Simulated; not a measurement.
# Tl2B4O8Cl2, PBE: a self-consistent calculation at fixed positions

Program: an electronic-structure code (development build), plane waves with its own PAW datasets. The cell is a known structure type with other elements put in, at an estimated volume. It was generated, and needn't be a real material.

## Input

Lengths are in Å, energies in eV and positions fractional. Keys for the starting density, mixing and convergence are left out.

```yaml
crystal:
  lattice:
    - [4.260529, 0.0, 0.0]
    - [2.047679, 6.320108, 0.0]
    - [0.113701, 1.140879, 8.124666]
  atoms:
    - { symbol: Tl, position: [0.21114, 0.03249, 0.22181] }
    - { symbol: Tl, position: [0.78886, 0.96751, 0.77819] }
    - { symbol: B, position: [0.4408, 0.435, 0.1949] }
    - { symbol: B, position: [0.5592, 0.565, 0.8051] }
    - { symbol: O, position: [0.8346, 0.8483, 0.0807] }
    - { symbol: O, position: [0.1654, 0.1517, 0.9193] }
    - { symbol: O, position: [0.6331, 0.2357, 0.2106] }
    - { symbol: O, position: [0.3669, 0.7643, 0.7894] }
    - { symbol: O, position: [0.5192, 0.6263, 0.1823] }
    - { symbol: O, position: [0.4808, 0.3737, 0.8177] }
    - { symbol: B, position: [0.8354, 0.6489, 0.1497] }
    - { symbol: B, position: [0.1646, 0.3511, 0.8503] }
    - { symbol: O, position: [0.097, 0.4624, 0.1772] }
    - { symbol: O, position: [0.903, 0.5376, 0.8228] }
    - { symbol: Cl, position: [0.8532, 0.7973, 0.4572] }
    - { symbol: Cl, position: [0.1468, 0.2027, 0.5428] }
kpoints:
  mp_grid: { grid: [5, 3, 3], shift: [0.5, 0.0, 0.5] }
magnetization:
  spin_polarized: false
scf:
  occupations: { method: fermi_dirac, width: 0.015 }
  lower_state_search: "off"
hamiltonian:
  pseudopotentials: { kind: paw }
  xc: pbe
basis:
  ecutwfc: 420
```

## Result

- Free energy: -30215.6210 eV per cell, -1888.4763 eV per atom (its zero depends on the PAW datasets)
- Energy extrapolated to zero smearing: -30215.6210 eV per cell
- Valence electrons: 100
- k-points at the start of the run: 23
- Spin: not polarised

Electrons near each atom are the smooth valence density's integral over a sphere (radii in Å: Tl 1.40, B 1.15, O 0.95, Cl 1.28). The spheres may overlap, only waves up to 11 Å⁻¹ are summed, and the values aren't ionic charges.

| Atom | Electrons |
|---|---|
| Tl 1 | 10.87 |
| Tl 2 | 10.87 |
| B 3 | 5.27 |
| B 4 | 5.27 |
| O 5 | 5.76 |
| O 6 | 5.76 |
| O 7 | 5.81 |
| O 8 | 5.81 |
| O 9 | 5.98 |
| O 10 | 5.98 |
| B 11 | 5.14 |
| B 12 | 5.14 |
| O 13 | 6.00 |
| O 14 | 6.00 |
| Cl 15 | 6.08 |
| Cl 16 | 6.08 |

Long-wave Fourier components of the smooth valence density, as its integral over the cell times exp(-iG·r), in electrons:

| h k l | d, Å | Re | Im |
|---|---|---|---|
| 0 0 1 | 8.125 | 19.4 | 0.00 |
| 0 1 0 | 6.259 | 6.44 | 0.00 |
| 0 1 1 | 5.329 | -6.03 | 0.00 |
| 0 1 -1 | 4.655 | -2.66 | 0.00 |
| 0 0 2 | 4.062 | -28.4 | 0.00 |
| 1 0 0 | 4.051 | 5.14 | 0.00 |
| 1 1 0 | 4.014 | -6.33 | 0.00 |
| 1 1 1 | 3.687 | -4.21 | 0.00 |
| 1 0 -1 | 3.670 | 3.06 | 0.00 |
| 0 1 2 | 3.647 | 4.49 | 0.00 |
| 1 0 1 | 3.583 | -7.25 | 0.00 |
| 1 1 -1 | 3.517 | 5.02 | 0.00 |
| 0 1 -2 | 3.210 | 0.90 | 0.00 |
| 0 2 0 | 3.129 | 3.80 | 0.00 |

This state isn't known to be the ground state.
